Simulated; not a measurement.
# Ir6P5Ca3, r2SCAN: a self-consistent calculation at fixed positions

Program: an electronic-structure code (development build), plane waves with its own PAW datasets. The cell is a crystal's, with a point defect. It was generated, and needn't be a real material.

## Input

Lengths are in Å, energies in eV and positions fractional. Keys for the starting density, mixing and convergence are left out.

```yaml
crystal:
  lattice:
    - [6.613741, -0.003472, 0.031045]
    - [-3.309878, 5.734934, 0.128195]
    - [0.033022, 0.17652, 7.092284]
  atoms:
    - { symbol: Ir, position: [0.148804, 0.998225, 0.193534] }
    - { symbol: Ir, position: [0.974866, 0.123137, 0.851919] }
    - { symbol: Ir, position: [0.865762, 0.840106, 0.52417] }
    - { symbol: Ir, position: [0.520047, 0.001429, 0.632854] }
    - { symbol: Ir, position: [0.993825, 0.49807, 0.344528] }
    - { symbol: Ir, position: [0.459304, 0.49955, 0.030035] }
    - { symbol: P, position: [0.20153, 0.898851, 0.437521] }
    - { symbol: P, position: [0.667826, 0.785842, 0.785739] }
    - { symbol: P, position: [0.896131, 0.257777, 0.572645] }
    - { symbol: P, position: [0.272139, 0.070448, 0.865177] }
    - { symbol: P, position: [0.802793, 0.67428, 0.230014] }
    - { symbol: Ca, position: [0.600442, 0.010217, 0.209482] }
    - { symbol: Ca, position: [0.967577, 0.567202, 0.84889] }
    - { symbol: Ca, position: [0.415269, 0.399478, 0.522266] }
kpoints:
  mp_grid: { grid: [3, 3, 3], shift: [0.0, 0.5, 0.0] }
magnetization:
  spin_polarized: false
scf:
  occupations: { method: fermi_dirac }
  lower_state_search: "off"
hamiltonian:
  pseudopotentials: { kind: paw }
  xc: r2scan
total_charge: 2
basis:
  ecutwfc: 500
```

## Result

- Free energy: -80985.2523 eV per cell, -5784.6609 eV per atom (its zero depends on the PAW datasets)
- Energy extrapolated to zero smearing: -80985.1436 eV per cell
- Valence electrons: 155
- k-points at the start of the run: 14
- Spin: not polarised

Electrons near each atom are the smooth valence density's integral over a sphere (radii in Å: Ir 1.40, P 1.39, Ca 1.40). The spheres may overlap, only waves up to 11 Å⁻¹ are summed, and the values aren't ionic charges.

| Atom | Electrons |
|---|---|
| Ir 1 | 16.57 |
| Ir 2 | 16.32 |
| Ir 3 | 16.46 |
| Ir 4 | 16.18 |
| Ir 5 | 16.23 |
| Ir 6 | 15.71 |
| P 7 | 6.39 |
| P 8 | 5.46 |
| P 9 | 5.53 |
| P 10 | 4.90 |
| P 11 | 5.25 |
| Ca 12 | 8.36 |
| Ca 13 | 8.37 |
| Ca 14 | 8.37 |

Long-wave Fourier components of the smooth valence density, as its integral over the cell times exp(-iG·r), in electrons:

| h k l | d, Å | Re | Im |
|---|---|---|---|
| 0 0 1 | 7.085 | -9.19 | -0.90 |
| 1 -1 0 | 5.731 | 14.1 | -3.13 |
| 0 1 0 | 5.728 | 17.6 | 3.79 |
| 1 0 0 | 5.724 | 16.0 | 4.26 |
| 0 1 1 | 4.567 | -1.46 | 0.18 |
| 1 0 1 | 4.526 | -14.6 | -16.7 |
| 1 -1 -1 | 4.493 | 31.3 | 2.80 |
| 1 -1 1 | 4.420 | -0.59 | 7.52 |
| 1 0 -1 | 4.382 | 6.41 | -5.99 |
| 0 1 -1 | 4.349 | -13.9 | -18.2 |
| 0 0 2 | 3.543 | 1.19 | -1.09 |
| 1 -2 0 | 3.309 | -10.3 | -3.44 |
| 2 -1 0 | 3.307 | -13.2 | -13.2 |
| 1 1 0 | 3.305 | -9.09 | 4.01 |

This state isn't known to be the ground state.
